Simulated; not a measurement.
# Re3Ba6O18Ca3, PBE: a self-consistent calculation at fixed positions

Program: an electronic-structure code (development build), plane waves with its own PAW datasets. The cell is a slab in vacuum. It was generated, and needn't be a real material.

## Input

Lengths are in Å, energies in eV and positions fractional. Keys for the starting density, mixing and convergence are left out.

```yaml
crystal:
  lattice:
    - [6.091165, 0.0, 0.0]
    - [2.886241, -5.346188, 0.0]
    - [0.0, 0.0, 30.74267222]
  atoms:
    - { symbol: Re, position: [0.988096, 0.979576, 0.27648865] }
    - { symbol: Re, position: [0.665977, 0.580196, 0.43536798] }
    - { symbol: Re, position: [0.387934, 0.205058, 0.59838242] }
    - { symbol: Ba, position: [0.633624, 0.647457, 0.32195358] }
    - { symbol: Ba, position: [0.401221, 0.245245, 0.47532862] }
    - { symbol: Ba, position: [0.062571, 0.886792, 0.62849177] }
    - { symbol: Ba, position: [0.000262, 0.953725, 0.39608302] }
    - { symbol: Ba, position: [0.670772, 0.594602, 0.55490092] }
    - { symbol: Ba, position: [0.450366, 0.173475, 0.71720229] }
    - { symbol: O, position: [0.200319, 0.099865, 0.31303793] }
    - { symbol: O, position: [0.88878, 0.714156, 0.46702544] }
    - { symbol: O, position: [0.581344, 0.350776, 0.62638193] }
    - { symbol: O, position: [0.955566, 0.426596, 0.39923622] }
    - { symbol: O, position: [0.699832, 0.067397, 0.55535405] }
    - { symbol: O, position: [0.382148, 0.710979, 0.70809524] }
    - { symbol: O, position: [0.460301, 0.460549, 0.40049767] }
    - { symbol: O, position: [0.211618, 0.082264, 0.56360648] }
    - { symbol: O, position: [0.907898, 0.709353, 0.72351135] }
    - { symbol: O, position: [0.675934, 0.139396, 0.31677957] }
    - { symbol: O, position: [0.411329, 0.738035, 0.48189673] }
    - { symbol: O, position: [0.097872, 0.374333, 0.6401983] }
    - { symbol: O, position: [0.110182, 0.663891, 0.3072639] }
    - { symbol: O, position: [0.835825, 0.273881, 0.47101278] }
    - { symbol: O, position: [0.568322, 0.915086, 0.62673713] }
    - { symbol: O, position: [0.508847, 0.916438, 0.39322717] }
    - { symbol: O, position: [0.223116, 0.553216, 0.55603062] }
    - { symbol: O, position: [0.962273, 0.178007, 0.71959879] }
    - { symbol: Ca, position: [0.346489, 0.277181, 0.36253026] }
    - { symbol: Ca, position: [0.047291, 0.894276, 0.5188208] }
    - { symbol: Ca, position: [0.724009, 0.542994, 0.67426116] }
kpoints:
  mp_grid: { grid: [4, 4, 1], shift: [0.0, 0.5, 0.0] }
magnetization:
  spin_polarized: false
scf:
  occupations: { method: fermi_dirac }
  lower_state_search: "off"
hamiltonian:
  pseudopotentials: { kind: paw }
  xc: pbe
efield:
  axis: 3
  dipole_correction: true
basis:
  ecutwfc: 420
```

## Result

- Free energy: -83978.1635 eV per cell, -2799.2721 eV per atom (its zero depends on the PAW datasets)
- Energy extrapolated to zero smearing: -83977.7163 eV per cell
- Valence electrons: 243
- k-points at the start of the run: 8
- Spin: not polarised

Electrons near each atom are the smooth valence density's integral over a sphere (radii in Å: Re 1.40, Ba 1.40, O 0.95, Ca 1.40). The spheres may overlap, only waves up to 11 Å⁻¹ are summed, and the values aren't ionic charges.

| Atom | Electrons |
|---|---|
| Re 1 | 13.47 |
| Re 2 | 13.92 |
| Re 3 | 14.20 |
| Ba 4 | 7.34 |
| Ba 5 | 7.35 |
| Ba 6 | 7.34 |
| Ba 7 | 7.34 |
| Ba 8 | 7.36 |
| Ba 9 | 7.28 |
| O 10 | 5.54 |
| O 11 | 5.58 |
| O 12 | 5.65 |
| O 13 | 5.68 |
| O 14 | 5.63 |
| O 15 | 5.41 |
| O 16 | 5.72 |
| O 17 | 5.70 |
| O 18 | 5.32 |
| O 19 | 5.55 |
| O 20 | 5.66 |
| O 21 | 5.58 |
| O 22 | 5.56 |
| O 23 | 5.64 |
| O 24 | 5.75 |
| O 25 | 5.62 |
| O 26 | 5.60 |
| O 27 | 5.32 |
| Ca 28 | 9.03 |
| Ca 29 | 8.82 |
| Ca 30 | 8.78 |

Long-wave Fourier components of the smooth valence density, as the integral over the cell of the density times exp(-iG·r), in electrons:

| h k l | d, Å | Re | Im |
|---|---|---|---|
| 0 0 1 | 30.743 | -161 | 1.10 |
| 0 0 2 | 15.371 | 11.9 | -0.04 |
| 0 0 3 | 10.248 | 48.6 | -0.53 |
| 0 0 4 | 7.686 | -11.9 | -1.15 |
| 0 0 5 | 6.149 | -15.7 | -0.29 |
| 1 0 0 | 5.360 | -6.15 | 3.58 |
| 0 1 0 | 5.346 | 6.37 | -3.37 |
| 1 0 1 | 5.280 | 14.3 | -13.8 |
| 1 0 -1 | 5.280 | 11.1 | 8.76 |
| 0 1 1 | 5.267 | 8.21 | -5.61 |
| 0 1 -1 | 5.267 | -2.61 | 10.6 |
| 1 1 0 | 5.224 | 3.70 | -1.52 |
| 1 1 1 | 5.151 | 2.30 | -11.8 |
| 1 1 -1 | 5.151 | 0.33 | 16.9 |

This state isn't known to be the ground state.
